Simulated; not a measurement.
# ZrClO2H2, PBEsol: a self-consistent calculation at fixed positions

Program: an electronic-structure code (development build), plane waves with its own PAW datasets. The system is an isolated atom, molecule or cluster in a periodic box.

## Input

Lengths are in Å, energies in eV and positions fractional. Keys for the starting density, mixing and convergence are left out.

```yaml
crystal:
  lattice:
    - [13.561872, 0.0, 0.0]
    - [0.0, 14.677393, 0.0]
    - [0.0, 0.0, 14.967436]
  atoms:
    - { symbol: Zr, position: [0.511664468, 0.494573592, 0.515815668] }
    - { symbol: Cl, position: [0.399137349, 0.631198155, 0.564098354] }
    - { symbol: O, position: [0.509522573, 0.450471501, 0.374826978] }
    - { symbol: H, position: [0.463573957, 0.403598246, 0.361655101] }
    - { symbol: O, position: [0.600862651, 0.420985317, 0.6105933] }
    - { symbol: H, position: [0.571767539, 0.368801845, 0.638344899] }
kpoints:
  mp_grid: { grid: [1, 1, 1], shift: [0.0, 0.0, 0.0] }
magnetization:
  spin_polarized: true
scf:
  occupations: { method: fermi_dirac }
hamiltonian:
  pseudopotentials: { kind: paw }
  xc: pbesol
basis:
  ecutwfc: 420
```

## Result

- Free energy: -6343.1823 eV per cell, -1057.1970 eV per atom (its zero depends on the PAW datasets)
- Energy extrapolated to zero smearing: -6343.1796 eV per cell
- Valence electrons: 33
- k-points at the start of the run: 1
- Spin: collinear
- Total spin moment of the cell: about 1.0 μB

Electrons near each atom are the smooth valence density's integral over a sphere (radii in Å: Zr 1.40, Cl 1.28, O 0.95, H 0.66). The spheres may overlap, only waves up to 11 Å⁻¹ are summed, and the values aren't ionic charges. The spin moments are the program's own, from other spheres that don't overlap.

| Atom | Electrons | Spin moment, μB |
|---|---|---|
| Zr 1 | 9.75 | 0.33 |
| Cl 2 | 6.12 | -0.02 |
| O 3 | 5.76 | -0.01 |
| H 4 | 1.09 | 0.00 |
| O 5 | 5.77 | -0.01 |
| H 6 | 1.07 | 0.00 |

Long-wave Fourier components of the smooth valence density, as its integral over the cell times exp(-iG·r), in electrons:

| h k l | d, Å | Re | Im |
|---|---|---|---|
| 0 0 1 | 14.967 | -27.7 | 3.41 |
| 0 1 0 | 14.677 | -28.5 | -1.14 |
| 1 0 0 | 13.562 | -29.3 | 0.92 |
| 0 1 1 | 10.479 | 22.6 | -2.08 |
| 0 1 -1 | 10.479 | 25.2 | 2.12 |
| 1 0 1 | 10.050 | 23.6 | -2.17 |
| 1 0 -1 | 10.050 | 25.6 | 1.70 |
| 1 1 0 | 9.961 | 30.6 | -0.18 |
| 1 -1 0 | 9.961 | 20.5 | -3.19 |
| 1 1 1 | 8.292 | -23.3 | 3.89 |
| 1 1 -1 | 8.292 | -28.0 | -2.78 |
| 1 -1 1 | 8.292 | -17.5 | 0.06 |
| 1 -1 -1 | 8.292 | -17.2 | 2.88 |
| 0 0 2 | 7.484 | 15.0 | -6.51 |

This state isn't known to be the ground state.
